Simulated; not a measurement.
# Re8La4, RPBE: a self-consistent calculation at fixed positions

Program: an electronic-structure code (development build), plane waves with its own PAW datasets. The cell is a known structure type with other elements put in, then strained and with its atoms displaced. It was generated, and needn't be a real material.

## Input

Lengths are in Å, energies in eV and positions fractional. Keys for the starting density, mixing and convergence are left out.

```yaml
crystal:
  lattice:
    - [5.755279, -0.068115, 0.00098]
    - [-2.936629, 5.051686, 0.017175]
    - [0.001597, 0.033249, 9.455137]
  atoms:
    - { symbol: Re, position: [0.002613, 0.003055, 0.011955] }
    - { symbol: Re, position: [0.987796, 0.001867, 0.502072] }
    - { symbol: La, position: [0.316162, 0.65809, 0.075177] }
    - { symbol: La, position: [0.676439, 0.335861, 0.567501] }
    - { symbol: La, position: [0.357896, 0.720709, 0.423488] }
    - { symbol: La, position: [0.678664, 0.352844, 0.946366] }
    - { symbol: Re, position: [0.848853, 0.658133, 0.257115] }
    - { symbol: Re, position: [0.169592, 0.843637, 0.75801] }
    - { symbol: Re, position: [0.345125, 0.151223, 0.23884] }
    - { symbol: Re, position: [0.16999, 0.31662, 0.740086] }
    - { symbol: Re, position: [0.821798, 0.178853, 0.22992] }
    - { symbol: Re, position: [0.639796, 0.798156, 0.752704] }
kpoints:
  mp_grid: { grid: [4, 4, 2], shift: [0.0, 0.0, 0.5] }
magnetization:
  spin_polarized: false
scf:
  occupations: { method: gaussian, width: 0.0622 }
  lower_state_search: "off"
hamiltonian:
  pseudopotentials: { kind: paw }
  xc: rpbe
basis:
  ecutwfc: 420
```

## Result

- Free energy: -112083.1588 eV per cell, -9340.2632 eV per atom (its zero depends on the PAW datasets)
- Energy extrapolated to zero smearing: -112083.1469 eV per cell
- Valence electrons: 164
- k-points at the start of the run: 16
- Spin: not polarised

Electrons near each atom are the smooth valence density's integral over a sphere (radii in Å: Re 1.40, La 1.40). The spheres may overlap, only waves up to 11 Å⁻¹ are summed, and the values aren't ionic charges.

| Atom | Electrons |
|---|---|
| Re 1 | 13.41 |
| Re 2 | 13.34 |
| La 3 | 8.32 |
| La 4 | 8.26 |
| La 5 | 8.31 |
| La 6 | 8.29 |
| Re 7 | 13.45 |
| Re 8 | 13.37 |
| Re 9 | 13.50 |
| Re 10 | 13.40 |
| Re 11 | 13.52 |
| Re 12 | 13.37 |

Long-wave Fourier components of the smooth valence density, as its integral over the cell times exp(-iG·r), in electrons:

| h k l | d, Å | Re | Im |
|---|---|---|---|
| 0 0 1 | 9.455 | 2.51 | -2.48 |
| 1 -1 0 | 5.043 | 16.8 | -4.00 |
| 0 1 0 | 5.016 | 21.1 | 0.82 |
| 1 0 0 | 4.941 | 18.9 | 0.33 |
| 0 0 2 | 4.728 | -27.6 | -6.26 |
| 1 -1 -1 | 4.455 | 11.1 | -8.31 |
| 0 1 1 | 4.444 | -10.7 | -3.23 |
| 1 -1 1 | 4.444 | -11.9 | 6.24 |
| 0 1 -1 | 4.418 | 9.02 | -0.36 |
| 1 0 1 | 4.386 | 12.2 | -2.30 |
| 1 0 -1 | 4.372 | -10.2 | 0.00 |
| 1 -1 -2 | 3.454 | 1.53 | 3.80 |
| 0 1 2 | 3.453 | -3.29 | -2.58 |
| 1 -1 2 | 3.444 | 7.16 | 1.44 |

This state isn't known to be the ground state.
